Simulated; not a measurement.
# Ru2F6, PBE: a self-consistent calculation at fixed positions

Program: an electronic-structure code (development build), plane waves with its own PAW datasets. The cell is strained, with displaced atoms. It was generated, and needn't be a real material.

## Input

Lengths are in Å, energies in eV and positions fractional. Keys for the starting density, mixing and convergence are left out.

```yaml
crystal:
  lattice:
    - [-0.020548, -2.783096, 3.974457]
    - [2.184896, -1.674939, -4.030492]
    - [2.973113, 1.688259, 4.012493]
  atoms:
    - { symbol: Ru, position: [0.012567, 0.013707, 0.989785] }
    - { symbol: Ru, position: [0.530781, 0.539962, 0.52207] }
    - { symbol: F, position: [0.416258, 0.919099, 0.731059] }
    - { symbol: F, position: [0.136226, 0.263816, 0.731358] }
    - { symbol: F, position: [0.75216, 0.644701, 0.773738] }
    - { symbol: F, position: [0.625295, 0.102089, 0.212048] }
    - { symbol: F, position: [0.889997, 0.75288, 0.29629] }
    - { symbol: F, position: [0.217201, 0.353765, 0.249167] }
kpoints:
  mp_grid: { grid: [5, 5, 4], shift: [0.5, 0.5, 0.5] }
magnetization:
  spin_polarized: false
scf:
  occupations: { method: fermi_dirac }
  lower_state_search: "off"
hamiltonian:
  pseudopotentials: { kind: paw }
  xc: pbe
basis:
  ecutwfc: 420
```

## Result

- Free energy: -16600.4290 eV per cell, -2075.0536 eV per atom (its zero depends on the PAW datasets)
- Energy extrapolated to zero smearing: -16600.3076 eV per cell
- Valence electrons: 74
- k-points at the start of the run: 50
- Spin: not polarised

Electrons near each atom are the smooth valence density's integral over a sphere (radii in Å: Ru 1.40, F 0.96). The spheres may overlap, only waves up to 11 Å⁻¹ are summed, and the values aren't ionic charges.

| Atom | Electrons |
|---|---|
| Ru 1 | 16.49 |
| Ru 2 | 16.29 |
| F 3 | 6.82 |
| F 4 | 6.77 |
| F 5 | 6.93 |
| F 6 | 6.78 |
| F 7 | 6.81 |
| F 8 | 6.87 |

Long-wave Fourier components of the smooth valence density, as its integral over the cell times exp(-iG·r), in electrons:

| h k l | d, Å | Re | Im |
|---|---|---|---|
| 0 0 1 | 4.442 | -0.75 | 2.72 |
| 1 0 0 | 4.100 | 0.66 | 1.96 |
| 0 1 0 | 4.008 | 2.70 | 1.16 |
| 1 -1 1 | 4.004 | -1.12 | 3.21 |
| 0 1 -1 | 3.684 | 25.9 | -4.33 |
| 1 -1 0 | 3.534 | 26.1 | 1.99 |
| 1 0 1 | 3.513 | 22.2 | -4.67 |
| 1 0 -1 | 2.679 | 12.3 | 1.99 |
| 1 -1 2 | 2.617 | 16.8 | 3.15 |
| 0 1 1 | 2.563 | 12.3 | -4.65 |
| 1 1 0 | 2.474 | -3.32 | -3.96 |
| 1 -2 1 | 2.438 | 6.46 | 1.92 |
| 2 -1 1 | 2.425 | 1.31 | -2.23 |
| 0 1 -2 | 2.316 | 3.94 | 2.57 |

This state isn't known to be the ground state.
